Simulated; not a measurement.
# Ca6Si2O2, PBE: a self-consistent calculation at fixed positions

Program: an electronic-structure code (development build), plane waves with its own PAW datasets. The cell is a known structure type with other elements put in, at an estimated volume. It was generated, and needn't be a real material.

## Input

Lengths are in Å, energies in eV and positions fractional. Keys for the starting density, mixing and convergence are left out.

```yaml
crystal:
  lattice:
    - [-3.364449, 3.364449, 4.758034]
    - [3.364449, -3.364449, 4.758034]
    - [3.364449, 3.364449, -4.758034]
  atoms:
    - { symbol: Ca, position: [0.25, 0.22173, 0.97173] }
    - { symbol: Ca, position: [0.75, 0.77827, 0.02827] }
    - { symbol: Ca, position: [0.26402, 0.26402, 0.5] }
    - { symbol: Ca, position: [0.23598, 0.73598, 0.0] }
    - { symbol: Ca, position: [0.73598, 0.73598, 0.5] }
    - { symbol: Ca, position: [0.76402, 0.26402, 0.0] }
    - { symbol: Si, position: [0.25, 0.74974, 0.49974] }
    - { symbol: Si, position: [0.75, 0.25026, 0.50026] }
    - { symbol: O, position: [0.0, 0.0, 0.0] }
    - { symbol: O, position: [0.5, 0.5, 0.0] }
kpoints:
  mp_grid: { grid: [4, 4, 4], shift: [0.0, 0.0, 0.0] }
magnetization:
  spin_polarized: false
scf:
  occupations: { method: cold, width: 0.0101 }
  lower_state_search: "off"
hamiltonian:
  pseudopotentials: { kind: paw }
  xc: pbe
basis:
  ecutwfc: 420
```

## Result

- Free energy: -13317.4172 eV per cell, -1331.7417 eV per atom (its zero depends on the PAW datasets)
- Energy extrapolated to zero smearing: -13317.4172 eV per cell
- Valence electrons: 80
- k-points at the start of the run: 18
- Spin: not polarised

Electrons near each atom are the smooth valence density's integral over a sphere (radii in Å: Ca 1.40, Si 1.40, O 0.95). The spheres may overlap, only waves up to 11 Å⁻¹ are summed, and the values aren't ionic charges.

| Atom | Electrons |
|---|---|
| Ca 1 | 8.52 |
| Ca 2 | 8.52 |
| Ca 3 | 8.52 |
| Ca 4 | 8.52 |
| Ca 5 | 8.52 |
| Ca 6 | 8.52 |
| Si 7 | 3.07 |
| Si 8 | 3.07 |
| O 9 | 5.67 |
| O 10 | 5.67 |

Long-wave Fourier components of the smooth valence density, as its integral over the cell times exp(-iG·r), in electrons:

| h k l | d, Å | Re | Im |
|---|---|---|---|
| 0 0 1 | 4.758 | 20.5 | 0.00 |
| 1 -1 0 | 4.758 | 20.5 | 0.00 |
| 1 1 -1 | 4.758 | 20.2 | 0.00 |
| 1 -1 1 | 3.364 | 0.42 | 0.00 |
| 1 -1 -1 | 3.364 | -0.36 | 0.00 |
| 0 2 -1 | 3.364 | 0.61 | 0.00 |
| 1 1 0 | 3.364 | 0.61 | 0.00 |
| 1 1 -2 | 3.364 | 0.61 | 0.00 |
| 2 0 -1 | 3.364 | 0.61 | 0.00 |
| 0 1 1 | 2.869 | 3.77 | 0.00 |
| 0 1 -2 | 2.869 | -3.81 | 0.00 |
| 1 0 1 | 2.869 | 3.81 | 0.00 |
| 1 0 -2 | 2.869 | -3.77 | 0.00 |
| 1 -2 0 | 2.869 | 3.77 | 0.00 |

This state isn't known to be the ground state.
